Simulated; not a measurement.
# C2H4, revPBE0: a self-consistent calculation at fixed positions

Program: an electronic-structure code (development build), plane waves with its own PAW datasets. The system is an isolated atom, molecule or cluster in a periodic box.

## Input

Lengths are in Å, energies in eV and positions fractional. Keys for the starting density, mixing and convergence are left out.

```yaml
crystal:
  lattice:
    - [11.308831, 0.0, 0.0]
    - [0.0, 11.447677, 0.0]
    - [0.0, 0.0, 11.568791]
  atoms:
    - { symbol: C, position: [0.483758135, 0.483200989, 0.549517831] }
    - { symbol: C, position: [0.518878703, 0.52103996, 0.44819447] }
    - { symbol: H, position: [0.411227522, 0.532165989, 0.59801309] }
    - { symbol: H, position: [0.520194354, 0.406239844, 0.589090971] }
    - { symbol: H, position: [0.588772478, 0.473523975, 0.40198691] }
    - { symbol: H, position: [0.477350714, 0.593760156, 0.408167506] }
kpoints:
  mp_grid: { grid: [1, 1, 1], shift: [0, 0, 0] }
magnetization:
  spin_polarized: false
scf:
  occupations: { method: methfessel_paxton, width: 0.0694 }
hamiltonian:
  pseudopotentials: { kind: paw }
  xc: revpbe0
basis:
  ecutwfc: 420
```

## Result

- Free energy: -567.4546 eV per cell, -94.5758 eV per atom (its zero depends on the PAW datasets)
- Valence electrons: 12
- k-points at the start of the run: 1
- Spin: not polarised

Electrons near each atom are the smooth valence density's integral over a sphere (radii in Å: C 1.06, H 0.66). The spheres may overlap, only waves up to 11 Å⁻¹ are summed, and the values aren't ionic charges.

| Atom | Electrons |
|---|---|
| C 1 | 4.58 |
| C 2 | 4.64 |
| H 3 | 0.82 |
| H 4 | 0.89 |
| H 5 | 0.87 |
| H 6 | 0.91 |

Long-wave Fourier components of the smooth valence density, as its integral over the cell times exp(-iG·r), in electrons:

| h k l | d, Å | Re | Im |
|---|---|---|---|
| 0 0 1 | 11.569 | -10.6 | -0.06 |
| 0 1 0 | 11.448 | -11.2 | 0.14 |
| 1 0 0 | 11.309 | -11.2 | 0.05 |
| 0 1 1 | 8.137 | 10.5 | -0.06 |
| 0 1 -1 | 8.137 | 9.26 | -0.18 |
| 1 0 1 | 8.087 | 10.5 | 0.01 |
| 1 0 -1 | 8.087 | 9.24 | -0.11 |
| 1 1 0 | 8.045 | 10.6 | -0.18 |
| 1 -1 0 | 8.045 | 10.3 | 0.08 |
| 1 1 1 | 6.605 | -10.6 | 0.11 |
| 1 1 -1 | 6.605 | -8.10 | 0.20 |
| 1 -1 1 | 6.605 | -9.16 | -0.13 |
| 1 -1 -1 | 6.605 | -9.08 | 0.01 |
| 0 0 2 | 5.784 | 6.97 | 0.09 |

This state isn't known to be the ground state.
